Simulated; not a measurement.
# Zr2Br6, BLYP: a self-consistent calculation at fixed positions

Program: an electronic-structure code (development build), plane waves with its own PAW datasets. The cell is a known structure type with other elements put in, at an estimated volume. It was generated, and needn't be a real material.

## Input

Lengths are in Å, energies in eV and positions fractional. Keys for the starting density, mixing and convergence are left out.

```yaml
crystal:
  lattice:
    - [3.683057, 6.379241, 0.0]
    - [-3.683057, 6.379241, 0.0]
    - [0.0, 0.0, 4.180355]
  atoms:
    - { symbol: Zr, position: [0.3333, 0.3334, 0.25] }
    - { symbol: Zr, position: [0.6666, 0.6667, 0.75] }
    - { symbol: Br, position: [0.3882, 0.9136, 0.25] }
    - { symbol: Br, position: [0.0864, 0.3018, 0.75] }
    - { symbol: Br, position: [0.6982, 0.3882, 0.25] }
    - { symbol: Br, position: [0.6118, 0.0864, 0.75] }
    - { symbol: Br, position: [0.9136, 0.6982, 0.25] }
    - { symbol: Br, position: [0.3018, 0.6118, 0.75] }
kpoints:
  mp_grid: { grid: [3, 3, 4], shift: [0.0, 0.0, 0.5] }
magnetization:
  spin_polarized: false
scf:
  occupations: { method: fermi_dirac }
  lower_state_search: "off"
hamiltonian:
  pseudopotentials: { kind: paw }
  xc: blyp
basis:
  ecutwfc: 420
```

## Result

- Free energy: -25169.4209 eV per cell, -3146.1776 eV per atom (its zero depends on the PAW datasets)
- Energy extrapolated to zero smearing: -25169.2914 eV per cell
- Valence electrons: 66
- k-points at the start of the run: 10
- Spin: not polarised

Electrons near each atom are the smooth valence density's integral over a sphere (radii in Å: Zr 1.40, Br 1.40). The spheres may overlap, only waves up to 11 Å⁻¹ are summed, and the values aren't ionic charges.

| Atom | Electrons |
|---|---|
| Zr 1 | 9.88 |
| Zr 2 | 9.88 |
| Br 3 | 6.18 |
| Br 4 | 6.18 |
| Br 5 | 6.18 |
| Br 6 | 6.18 |
| Br 7 | 6.18 |
| Br 8 | 6.18 |

Long-wave Fourier components of the smooth valence density, as the integral over the cell of the density times exp(-iG·r), in electrons:

| h k l | d, Å | Re | Im |
|---|---|---|---|
| 0 1 0 | 6.379 | -12.4 | 0.00 |
| 1 0 0 | 6.379 | -12.4 | 0.00 |
| 1 1 0 | 6.379 | -12.4 | 0.00 |
| 1 -1 0 | 3.683 | 5.55 | 0.01 |
| 1 2 0 | 3.683 | 5.55 | 0.00 |
| 2 1 0 | 3.683 | 5.55 | 0.00 |
| 0 1 1 | 3.497 | -5.89 | 0.00 |
| 0 1 -1 | 3.497 | 5.89 | 0.00 |
| 1 0 1 | 3.497 | -5.89 | 0.00 |
| 1 0 -1 | 3.497 | 5.89 | 0.00 |
| 1 1 1 | 3.497 | 5.89 | 0.00 |
| 1 1 -1 | 3.497 | -5.89 | 0.00 |
| 0 2 0 | 3.190 | -7.20 | 0.00 |
| 2 0 0 | 3.190 | -7.20 | 0.00 |

This state isn't known to be the ground state.
